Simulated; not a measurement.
# As2Cd2Ca, PBE: a self-consistent calculation at fixed positions

Program: an electronic-structure code (development build), plane waves with its own PAW datasets. The cell is strained, with displaced atoms. It was generated, and needn't be a real material.

## Input

Lengths are in Å, energies in eV and positions fractional. Keys for the starting density, mixing and convergence are left out.

```yaml
crystal:
  lattice:
    - [4.389893, 0.000654, 0.052705]
    - [-2.194381, 3.842978, -0.013208]
    - [0.086229, 0.024831, 7.112269]
  atoms:
    - { symbol: As, position: [0.313118, 0.608498, 0.232241] }
    - { symbol: As, position: [0.679267, 0.324534, 0.706501] }
    - { symbol: Cd, position: [0.332145, 0.646946, 0.63745] }
    - { symbol: Cd, position: [0.654621, 0.308306, 0.390121] }
    - { symbol: Ca, position: [0.022719, 0.040689, 0.019565] }
kpoints:
  mp_grid: { grid: [5, 5, 3], shift: [0.5, 0.5, 0.5] }
magnetization:
  spin_polarized: false
scf:
  occupations: { method: cold, width: 0.2104 }
  lower_state_search: "off"
hamiltonian:
  pseudopotentials: { kind: paw }
  xc: pbe
basis:
  ecutwfc: 420
```

## Result

- Free energy: -28039.6548 eV per cell, -5607.9310 eV per atom (its zero depends on the PAW datasets)
- Energy extrapolated to zero smearing: -28039.6548 eV per cell
- Valence electrons: 80
- k-points at the start of the run: 38
- Spin: not polarised

Electrons near each atom are the smooth valence density's integral over a sphere (radii in Å: As 1.40, Cd 1.40, Ca 1.40). The spheres may overlap, only waves up to 11 Å⁻¹ are summed, and the values aren't ionic charges.

| Atom | Electrons |
|---|---|
| As 1 | 14.17 |
| As 2 | 14.44 |
| Cd 3 | 18.87 |
| Cd 4 | 18.99 |
| Ca 5 | 8.43 |

Long-wave Fourier components of the smooth valence density, as its integral over the cell times exp(-iG·r), in electrons:

| h k l | d, Å | Re | Im |
|---|---|---|---|
| 0 0 1 | 7.111 | -19.7 | 0.73 |
| 0 1 0 | 3.843 | -22.7 | -6.86 |
| 1 0 0 | 3.812 | -19.2 | -1.89 |
| 1 -1 0 | 3.811 | -18.6 | 4.23 |
| 0 0 2 | 3.555 | -13.8 | -9.97 |
| 1 0 1 | 3.394 | 15.3 | -7.05 |
| 0 1 1 | 3.391 | 14.5 | 4.37 |
| 1 -1 1 | 3.384 | 18.7 | 1.50 |
| 0 1 -1 | 3.371 | 17.3 | 5.15 |
| 1 -1 -1 | 3.335 | 16.3 | 7.94 |
| 1 0 -1 | 3.326 | 19.9 | -4.33 |
| 1 0 2 | 2.632 | -6.90 | 4.86 |
| 1 -1 2 | 2.623 | 30.7 | -5.25 |
| 0 1 2 | 2.619 | 32.8 | 2.04 |

This state isn't known to be the ground state.
